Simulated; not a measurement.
# Sb2Cd2I2Se4, r2SCAN with spin-orbit coupling: a self-consistent calculation at fixed positions

Program: an electronic-structure code (development build), plane waves with its own PAW datasets. The cell is a known structure type with other elements put in, then strained and with its atoms displaced. It was generated, and needn't be a real material.

## Input

Lengths are in Å, energies in eV and positions fractional. Keys for the starting density, mixing and convergence are left out.

```yaml
crystal:
  lattice:
    - [0.019858, 4.218874, -0.003979]
    - [6.803893, -2.077085, -0.007134]
    - [0.169806, 0.010417, -10.139276]
  atoms:
    - { symbol: Sb, position: [0.290621, 0.573015, 0.316552] }
    - { symbol: Sb, position: [0.702883, 0.429987, 0.690256] }
    - { symbol: Cd, position: [0.010174, 0.008063, 0.500995] }
    - { symbol: Cd, position: [0.006807, 0.997125, 0.998758] }
    - { symbol: I, position: [0.361705, 0.723245, 0.928218] }
    - { symbol: I, position: [0.622356, 0.268078, 0.07398] }
    - { symbol: Se, position: [0.927444, 0.843252, 0.257888] }
    - { symbol: Se, position: [0.072046, 0.156431, 0.739413] }
    - { symbol: Se, position: [0.37726, 0.722549, 0.55874] }
    - { symbol: Se, position: [0.648303, 0.283635, 0.434434] }
kpoints:
  mp_grid: { grid: [5, 3, 2], shift: [0.0, 0.5, 0.0] }
magnetization:
  noncollinear: true
  spin_orbit: true
scf:
  occupations: { method: fermi_dirac, width: 0.0107 }
hamiltonian:
  pseudopotentials: { kind: paw_fr }
  xc: r2scan
basis:
  ecutwfc: 500
```

## Result

- Free energy: -66433.0021 eV per cell, -6643.3002 eV per atom (its zero depends on the PAW datasets)
- Energy extrapolated to zero smearing: -66433.0021 eV per cell
- Valence electrons: 168
- k-points at the start of the run: 16
- Spin: spinor wavefunctions, with every site's spin moment under 0.01 μB

Electrons near each atom are the smooth valence density's integral over a sphere (radii in Å: Sb 1.40, Cd 1.40, I 1.40, Se 1.40). The spheres may overlap, only waves up to 11 Å⁻¹ are summed, and the values aren't ionic charges.

| Atom | Electrons |
|---|---|
| Sb 1 | 12.82 |
| Sb 2 | 12.76 |
| Cd 3 | 18.62 |
| Cd 4 | 18.62 |
| I 5 | 15.12 |
| I 6 | 15.12 |
| Se 7 | 14.98 |
| Se 8 | 14.99 |
| Se 9 | 14.98 |
| Se 10 | 14.95 |

Long-wave Fourier components of the smooth valence density, as its integral over the cell times exp(-iG·r), in electrons:

| h k l | d, Å | Re | Im |
|---|---|---|---|
| 0 0 1 | 10.139 | -12.2 | -0.34 |
| 0 1 0 | 6.812 | 19.2 | -0.35 |
| 0 1 1 | 5.702 | 19.4 | 0.75 |
| 0 1 -1 | 5.608 | -1.17 | 0.79 |
| 0 0 2 | 5.069 | 26.5 | 0.91 |
| 0 1 2 | 4.103 | 14.2 | -1.10 |
| 1 0 0 | 4.041 | 14.7 | -1.28 |
| 0 1 -2 | 4.032 | 36.4 | 2.30 |
| 1 -1 0 | 4.019 | 18.4 | -0.67 |
| 1 0 1 | 3.763 | 8.56 | -0.95 |
| 1 0 -1 | 3.744 | -6.20 | -1.06 |
| 1 -1 -1 | 3.741 | 9.95 | -3.81 |
| 1 -1 1 | 3.732 | -8.84 | -1.10 |
| 0 2 0 | 3.406 | -11.4 | -1.53 |

This state isn't known to be the ground state.
